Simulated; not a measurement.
# Rb4Ag2S8Ta2, PBE: a self-consistent calculation at fixed positions

Program: an electronic-structure code (development build), plane waves with its own PAW datasets. The cell is a slab in vacuum. It was generated, and needn't be a real material.

## Input

Lengths are in Å, energies in eV and positions fractional. Keys for the starting density, mixing and convergence are left out.

```yaml
crystal:
  lattice:
    - [11.833427, 0.0, 0.0]
    - [1.847699, -5.785351, 0.0]
    - [0.0, 0.0, 15.525749]
  atoms:
    - { symbol: Rb, position: [0.112316, 0.152932, 0.253199] }
    - { symbol: Rb, position: [0.391391, 0.517488, 0.257132] }
    - { symbol: Rb, position: [0.892981, 0.511463, 0.037531] }
    - { symbol: Rb, position: [0.60583, 0.158887, 0.044867] }
    - { symbol: Ag, position: [0.7585, 0.85354, 0.251552] }
    - { symbol: Ag, position: [0.25326, 0.810772, 0.038465] }
    - { symbol: S, position: [0.151078, 0.690068, 0.388688] }
    - { symbol: S, position: [0.138829, 0.593416, 0.115535] }
    - { symbol: S, position: [0.389661, 0.041345, 0.1243] }
    - { symbol: S, position: [0.379346, 0.024584, 0.391424] }
    - { symbol: S, position: [0.890413, 0.480312, 0.341947] }
    - { symbol: S, position: [0.88581, 0.051111, 0.166956] }
    - { symbol: S, position: [0.651528, 0.616733, 0.169673] }
    - { symbol: S, position: [0.67334, 0.171468, 0.343057] }
    - { symbol: Ta, position: [0.771189, 0.320119, 0.250594] }
    - { symbol: Ta, position: [0.257908, 0.325387, 0.047244] }
kpoints:
  mp_grid: { grid: [2, 3, 1], shift: [0.0, 0.0, 0.0] }
magnetization:
  spin_polarized: false
scf:
  occupations: { method: fermi_dirac }
  lower_state_search: "off"
hamiltonian:
  pseudopotentials: { kind: paw }
  xc: pbe
basis:
  ecutwfc: 420
```

## Result

- Free energy: -55334.8047 eV per cell, -3458.4253 eV per atom (its zero depends on the PAW datasets)
- Energy extrapolated to zero smearing: -55334.5548 eV per cell
- Valence electrons: 148
- k-points at the start of the run: 4
- Spin: not polarised

Electrons near each atom are the smooth valence density's integral over a sphere (radii in Å: Rb 1.40, Ag 1.40, S 1.32, Ta 1.40). The spheres may overlap, only waves up to 11 Å⁻¹ are summed, and the values aren't ionic charges.

| Atom | Electrons |
|---|---|
| Rb 1 | 7.47 |
| Rb 2 | 7.45 |
| Rb 3 | 7.44 |
| Rb 4 | 7.45 |
| Ag 5 | 18.15 |
| Ag 6 | 17.98 |
| S 7 | 4.85 |
| S 8 | 5.62 |
| S 9 | 5.34 |
| S 10 | 4.84 |
| S 11 | 5.23 |
| S 12 | 5.51 |
| S 13 | 5.43 |
| S 14 | 5.47 |
| Ta 15 | 11.61 |
| Ta 16 | 11.39 |

Long-wave Fourier components of the smooth valence density, as the integral over the cell of the density times exp(-iG·r), in electrons:

| h k l | d, Å | Re | Im |
|---|---|---|---|
| 0 0 1 | 15.526 | 44.3 | -96.7 |
| 1 0 0 | 11.273 | 2.68 | -0.24 |
| 1 0 1 | 9.122 | 17.1 | -22.3 |
| 1 0 -1 | 9.122 | -18.9 | -16.1 |
| 0 0 2 | 7.763 | -13.0 | -20.7 |
| 1 0 2 | 6.394 | -13.2 | -42.8 |
| 1 0 -2 | 6.394 | 5.76 | -45.4 |
| 1 1 0 | 5.932 | -0.40 | 5.15 |
| 0 1 0 | 5.785 | 3.31 | 2.04 |
| 2 0 0 | 5.636 | -51.9 | 7.48 |
| 1 1 1 | 5.541 | 4.78 | 1.14 |
| 1 1 -1 | 5.541 | -2.02 | 0.09 |
| 0 1 1 | 5.421 | -2.06 | -0.58 |
| 0 1 -1 | 5.421 | -0.82 | 6.54 |

This state isn't known to be the ground state.
